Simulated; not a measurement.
# Cl, PBEsol: a self-consistent calculation at fixed positions

Program: an electronic-structure code (development build), plane waves with its own PAW datasets. The cell is a known structure type with other elements put in, at an estimated volume. It was generated, and needn't be a real material.

## Input

Lengths are in Å, energies in eV and positions fractional. Keys for the starting density, mixing and convergence are left out.

```yaml
crystal:
  lattice:
    - [3.07462, 0.0, 0.0]
    - [1.025317, 2.898625, 0.0]
    - [1.025317, 0.724894, 2.80652]
  atoms:
    - { symbol: Cl, position: [0.0, 0.0, 0.0] }
kpoints:
  mp_grid: { grid: [6, 6, 6], shift: [0.0, 0.0, 0.0] }
magnetization:
  spin_polarized: false
scf:
  occupations: { method: fermi_dirac, width: 0.0276 }
  lower_state_search: "off"
hamiltonian:
  pseudopotentials: { kind: paw }
  xc: pbesol
basis:
  ecutwfc: 420
```

## Result

- Free energy: -1060.0218 eV per cell, -1060.0218 eV per atom (its zero depends on the PAW datasets)
- Energy extrapolated to zero smearing: -1060.0204 eV per cell
- Valence electrons: 7
- k-points at the start of the run: 32
- Spin: not polarised

Electrons near each atom are the smooth valence density's integral over a sphere (radii in Å: Cl 1.28). The spheres may overlap, only waves up to 11 Å⁻¹ are summed, and the values aren't ionic charges.

| Atom | Electrons |
|---|---|
| Cl 1 | 5.82 |

Long-wave Fourier components of the smooth valence density, as its integral over the cell times exp(-iG·r), in electrons:

| h k l | d, Å | Re | Im |
|---|---|---|---|
| 0 0 1 | 2.807 | 3.02 | 0.00 |
| 0 1 0 | 2.807 | 3.02 | 0.00 |
| 1 0 0 | 2.807 | 3.02 | 0.00 |
| 1 1 1 | 2.292 | 2.07 | 0.00 |
| 1 0 1 | 2.292 | 2.02 | 0.00 |
| 0 1 1 | 2.292 | 2.02 | 0.00 |
| 1 1 0 | 2.292 | 2.02 | 0.00 |
| 0 1 -1 | 1.775 | 0.80 | 0.00 |
| 1 0 -1 | 1.775 | 0.80 | 0.00 |
| 1 -1 0 | 1.775 | 0.80 | 0.00 |
| 2 1 1 | 1.500 | 0.32 | 0.00 |
| 1 1 2 | 1.500 | 0.32 | 0.00 |
| 1 2 1 | 1.500 | 0.32 | 0.00 |
| 1 1 -1 | 1.500 | 0.23 | 0.00 |

This state isn't known to be the ground state.
